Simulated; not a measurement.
# Na2Ge2Ir2, a composed functional: a self-consistent calculation at fixed positions

Program: an electronic-structure code (development build), plane waves with its own PAW datasets. The cell is a known structure type with other elements put in, at an estimated volume. It was generated, and needn't be a real material.

## Input

Lengths are in Å, energies in eV and positions fractional. Keys for the starting density, mixing and convergence are left out.

```yaml
crystal:
  lattice:
    - [-2.18233588, 3.57208306, 3.71668376]
    - [4.36467278, 0.0, 0.0]
    - [2.18233588, 3.57208306, -3.71668376]
  atoms:
    - { symbol: Na, position: [0.5913, 0.5913, 0.4087] }
    - { symbol: Na, position: [0.2201, 0.7201, 0.7799] }
    - { symbol: Ge, position: [0.64643, 0.32323, 0.99997] }
    - { symbol: Ge, position: [3.0e-05, 0.32323, 0.35357] }
    - { symbol: Ir, position: [0.2028, 0.0, 0.2028] }
    - { symbol: Ir, position: [0.7972, 0.0, 0.7972] }
kpoints:
  mp_grid: { grid: [4, 5, 4], shift: [0.0, 0.0, 0.0] }
magnetization:
  spin_polarized: false
scf:
  occupations: { method: methfessel_paxton, width: 0.0671 }
  lower_state_search: "off"
hamiltonian:
  pseudopotentials: { kind: paw }
  xc: { exchange: r2scan, correlation: pbe }
basis:
  ecutwfc: 500
```

## Result

- Free energy: -35474.8558 eV per cell, -5912.4760 eV per atom (its zero depends on the PAW datasets)
- Energy extrapolated to zero smearing: -35474.8560 eV per cell
- Valence electrons: 80
- k-points at the start of the run: 27
- Spin: not polarised

Electrons near each atom are the smooth valence density's integral over a sphere (radii in Å: Na 1.40, Ge 1.40, Ir 1.40). The spheres may overlap, only waves up to 11 Å⁻¹ are summed, and the values aren't ionic charges.

| Atom | Electrons |
|---|---|
| Na 1 | 8.38 |
| Na 2 | 8.41 |
| Ge 3 | 13.08 |
| Ge 4 | 13.08 |
| Ir 5 | 15.89 |
| Ir 6 | 15.89 |

Long-wave Fourier components of the smooth valence density, as its integral over the cell times exp(-iG·r), in electrons:

| h k l | d, Å | Re | Im |
|---|---|---|---|
| 0 0 1 | 5.151 | 7.82 | -6.11 |
| 1 0 0 | 5.151 | 7.82 | 6.11 |
| 0 1 0 | 3.764 | 7.04 | -8.33 |
| 1 -1 -1 | 3.764 | 7.05 | -8.34 |
| 1 -1 0 | 3.725 | -2.62 | 0.00 |
| 0 1 1 | 3.725 | -2.62 | 0.00 |
| 1 0 -1 | 3.717 | 7.10 | 7.86 |
| 1 0 1 | 3.572 | -17.8 | 0.00 |
| 0 1 -1 | 2.631 | 18.3 | -9.76 |
| 1 1 0 | 2.631 | 18.3 | -9.76 |
| 1 -1 -2 | 2.631 | 18.3 | -9.76 |
| 2 -1 -1 | 2.631 | 18.3 | -9.76 |
| 0 1 2 | 2.591 | -15.7 | -19.0 |
| 1 1 1 | 2.591 | -15.7 | 19.0 |

This state isn't known to be the ground state.
